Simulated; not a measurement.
# WBa2ZnO6, r2SCAN: a self-consistent calculation at fixed positions

Program: an electronic-structure code (development build), plane waves with its own PAW datasets. The cell matches entry 1537302 of the Crystallography Open Database, at 1.006 times its volume per atom.

## Input

Lengths are in Å, energies in eV and positions fractional. Keys for the starting density, mixing and convergence are left out.

```yaml
crystal:
  lattice:
    - [0.0, 4.067727, 4.067727]
    - [4.067727, 0.0, 4.067727]
    - [4.067727, 4.067727, 0.0]
  atoms:
    - { symbol: W, position: [0.0, 0.0, 0.0] }
    - { symbol: Ba, position: [0.25, 0.25, 0.25] }
    - { symbol: Ba, position: [0.75, 0.75, 0.75] }
    - { symbol: Zn, position: [0.5, 0.5, 0.5] }
    - { symbol: O, position: [0.776, 0.224, 0.224] }
    - { symbol: O, position: [0.224, 0.776, 0.224] }
    - { symbol: O, position: [0.224, 0.776, 0.776] }
    - { symbol: O, position: [0.776, 0.224, 0.776] }
    - { symbol: O, position: [0.224, 0.224, 0.776] }
    - { symbol: O, position: [0.776, 0.776, 0.224] }
kpoints:
  mp_grid: { grid: [4, 4, 4], shift: [0.0, 0.0, 0.0] }
magnetization:
  spin_polarized: false
scf:
  occupations: { method: gaussian, width: 0.0468 }
  lower_state_search: "off"
hamiltonian:
  pseudopotentials: { kind: paw }
  xc: r2scan
basis:
  ecutwfc: 500
```

## Result

- Free energy: -29073.3296 eV per cell, -2907.3330 eV per atom (its zero depends on the PAW datasets)
- Energy extrapolated to zero smearing: -29073.3296 eV per cell
- Valence electrons: 82
- k-points at the start of the run: 8
- Spin: not polarised

Electrons near each atom are the smooth valence density's integral over a sphere (radii in Å: W 1.40, Ba 1.40, Zn 1.40, O 0.95). The spheres may overlap, only waves up to 11 Å⁻¹ are summed, and the values aren't ionic charges.

| Atom | Electrons |
|---|---|
| W 1 | 14.74 |
| Ba 2 | 7.40 |
| Ba 3 | 7.40 |
| Zn 4 | 11.00 |
| O 5 | 5.85 |
| O 6 | 5.85 |
| O 7 | 5.85 |
| O 8 | 5.85 |
| O 9 | 5.85 |
| O 10 | 5.85 |

Long-wave Fourier components of the smooth valence density, as its integral over the cell times exp(-iG·r), in electrons:

| h k l | d, Å | Re | Im |
|---|---|---|---|
| 0 0 1 | 4.697 | 5.47 | 0.00 |
| 0 1 0 | 4.697 | 5.47 | 0.00 |
| 1 0 0 | 4.697 | 5.47 | 0.00 |
| 1 1 1 | 4.697 | 5.47 | 0.00 |
| 0 1 1 | 4.068 | 19.3 | 0.00 |
| 1 0 1 | 4.068 | 19.3 | 0.00 |
| 1 1 0 | 4.068 | 19.3 | 0.00 |
| 0 1 -1 | 2.876 | 13.4 | 0.00 |
| 1 0 -1 | 2.876 | 13.4 | 0.00 |
| 1 1 2 | 2.876 | 13.4 | 0.00 |
| 1 2 1 | 2.876 | 13.4 | 0.00 |
| 1 -1 0 | 2.876 | 13.4 | 0.00 |
| 2 1 1 | 2.876 | 13.4 | 0.00 |
| 0 1 2 | 2.453 | -3.10 | 0.00 |

This state isn't known to be the ground state.
